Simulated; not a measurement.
# InVO3, a composed functional: a self-consistent calculation at fixed positions

Program: an electronic-structure code (development build), plane waves with its own PAW datasets. The cell is a known structure type with other elements put in, at an estimated volume. It was generated, and needn't be a real material.

## Input

Lengths are in Å, energies in eV and positions fractional. Keys for the starting density, mixing and convergence are left out.

```yaml
crystal:
  lattice:
    - [3.88488864, 0.0, 0.0]
    - [0.0, 3.88488864, 0.0]
    - [0.0, 0.0, 3.88488864]
  atoms:
    - { symbol: In, position: [0.0, 0.0, 0.0], spin: 0.0 }
    - { symbol: V, position: [0.5, 0.5, 0.5], spin: 2.0 }
    - { symbol: O, position: [0.0, 0.5, 0.5], spin: 0.0 }
    - { symbol: O, position: [0.5, 0.0, 0.5], spin: 0.0 }
    - { symbol: O, position: [0.5, 0.5, 0.0], spin: 0.0 }
kpoints:
  mp_grid: { grid: [5, 5, 5], shift: [0, 0, 0] }
magnetization:
  spin_polarized: true
scf:
  occupations: { method: fermi_dirac }
hamiltonian:
  pseudopotentials: { kind: paw }
  xc:
    exchange: pbe
    correlation: pbe
    exx: [{ coeff: 0.368, omega: 1.193 }, { coeff: 0.031 }]
basis:
  ecutwfc: 420
```

## Result

- Free energy: -10215.6168 eV per cell, -2043.1234 eV per atom (its zero depends on the PAW datasets)
- Energy extrapolated to zero smearing: -10215.5916 eV per cell
- Valence electrons: 44
- k-points at the start of the run: 10
- Spin: collinear
- Total spin moment of the cell: about 1.1 μB

Electrons near each atom are the smooth valence density's integral over a sphere (radii in Å: In 1.40, V 1.40, O 0.95). The spheres may overlap, only waves up to 11 Å⁻¹ are summed, and the values aren't ionic charges. The spin moments are the program's own, from other spheres that don't overlap.

| Atom | Electrons | Spin moment, μB |
|---|---|---|
| In 1 | 11.11 | 0.05 |
| V 2 | 13.19 | 0.89 |
| O 3 | 5.68 | -0.05 |
| O 4 | 5.68 | -0.05 |
| O 5 | 5.68 | -0.05 |

Long-wave Fourier components of the smooth valence density, as the integral over the cell of the density times exp(-iG·r), in electrons:

| h k l | d, Å | Re | Im |
|---|---|---|---|
| 0 0 1 | 3.885 | -5.58 | 0.00 |
| 0 1 0 | 3.885 | -5.58 | 0.00 |
| 1 0 0 | 3.885 | -5.58 | 0.00 |
| 0 1 1 | 2.747 | 10.4 | 0.00 |
| 0 1 -1 | 2.747 | 10.3 | 0.00 |
| 1 0 1 | 2.747 | 10.4 | 0.00 |
| 1 0 -1 | 2.747 | 10.3 | 0.00 |
| 1 1 0 | 2.747 | 10.3 | 0.00 |
| 1 -1 0 | 2.747 | 10.4 | 0.00 |
| 1 1 1 | 2.243 | 9.67 | 0.00 |
| 1 1 -1 | 2.243 | 9.70 | 0.00 |
| 1 -1 1 | 2.243 | 9.67 | 0.00 |
| 1 -1 -1 | 2.243 | 9.67 | 0.00 |
| 0 0 2 | 1.942 | 18.7 | 0.00 |

This state isn't known to be the ground state. A hybrid can settle in a wrong state on a partly filled d or f shell, so these values are doubtful.
